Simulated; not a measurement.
# CrO3Tl, PBE +U: a self-consistent calculation at fixed positions

Program: an electronic-structure code (development build), plane waves with its own PAW datasets. The cell is a known structure type with other elements put in, at an estimated volume. It was generated, and needn't be a real material.

## Input

Lengths are in Å, energies in eV and positions fractional. Keys for the starting density, mixing and convergence are left out.

```yaml
crystal:
  lattice:
    - [3.71538153, 0.0, 0.0]
    - [0.0, 3.71538153, 0.0]
    - [0.0, 0.0, 3.71538153]
  symmetry: { detect: false, time_reversal: true }
  atoms:
    - { symbol: Cr, position: [0.0, 0.0, 0.0], spin: 1.0 }
    - { symbol: O, position: [0.5, 0.0, 0.0] }
    - { symbol: O, position: [0.0, 0.5, 0.0] }
    - { symbol: O, position: [0.0, 0.0, 0.5] }
    - { symbol: Tl, position: [0.5, 0.5, 0.5] }
kpoints:
  mp_grid: { grid: [5, 5, 5], shift: [0.0, 0.0, 0.0] }
magnetization:
  spin_polarized: true
scf:
  occupations: { method: fermi_dirac, width: 0.035 }
hamiltonian:
  pseudopotentials: { kind: paw }
  xc: pbe
  hubbard:
    projectors: all-electron-ortho-atomic
    sites: [{ species: Cr, l: d, u_eff: 3.77 }]
basis:
  ecutwfc: 420
```

## Result

- Free energy: -16519.0876 eV per cell, -3303.8175 eV per atom (its zero depends on the PAW datasets)
- Energy extrapolated to zero smearing: -16519.0823 eV per cell
- Valence electrons: 45
- k-points at the start of the run: 63
- Spin: collinear
- Total spin moment of the cell: about 2.2 μB

Electrons near each atom are the smooth valence density's integral over a sphere (radii in Å: Cr 1.40, O 0.95, Tl 1.40). The spheres may overlap, only waves up to 11 Å⁻¹ are summed, and the values aren't ionic charges. The spin moments are the program's own, from other spheres that don't overlap.

| Atom | Electrons | Spin moment, μB |
|---|---|---|
| Cr 1 | 15.29 | 1.94 |
| O 2 | 5.75 | -0.09 |
| O 3 | 5.75 | -0.09 |
| O 4 | 5.75 | -0.05 |
| Tl 5 | 11.15 | 0.01 |

Eigenvalues of the Hubbard occupation matrices (spin up; spin down):

- Cr 1 3d: 0.35 0.36 0.79 0.92 0.92; 0.13 0.13 0.14 0.30 0.30

Long-wave Fourier components of the smooth valence density, as the integral over the cell of the density times exp(-iG·r), in electrons:

| h k l | d, Å | Re | Im |
|---|---|---|---|
| 0 0 1 | 3.715 | 7.01 | 0.00 |
| 0 1 0 | 3.715 | 7.05 | 0.00 |
| 1 0 0 | 3.715 | 7.05 | 0.00 |
| 0 1 1 | 2.627 | 10.3 | 0.00 |
| 0 1 -1 | 2.627 | 10.3 | 0.00 |
| 1 0 1 | 2.627 | 10.3 | 0.00 |
| 1 0 -1 | 2.627 | 10.3 | 0.00 |
| 1 1 0 | 2.627 | 10.3 | 0.00 |
| 1 -1 0 | 2.627 | 10.3 | 0.00 |
| 1 1 1 | 2.145 | -7.28 | 0.00 |
| 1 1 -1 | 2.145 | -7.28 | 0.00 |
| 1 -1 1 | 2.145 | -7.28 | 0.00 |
| 1 -1 -1 | 2.145 | -7.28 | 0.00 |
| 0 0 2 | 1.858 | 17.5 | 0.00 |

This state isn't known to be the ground state.
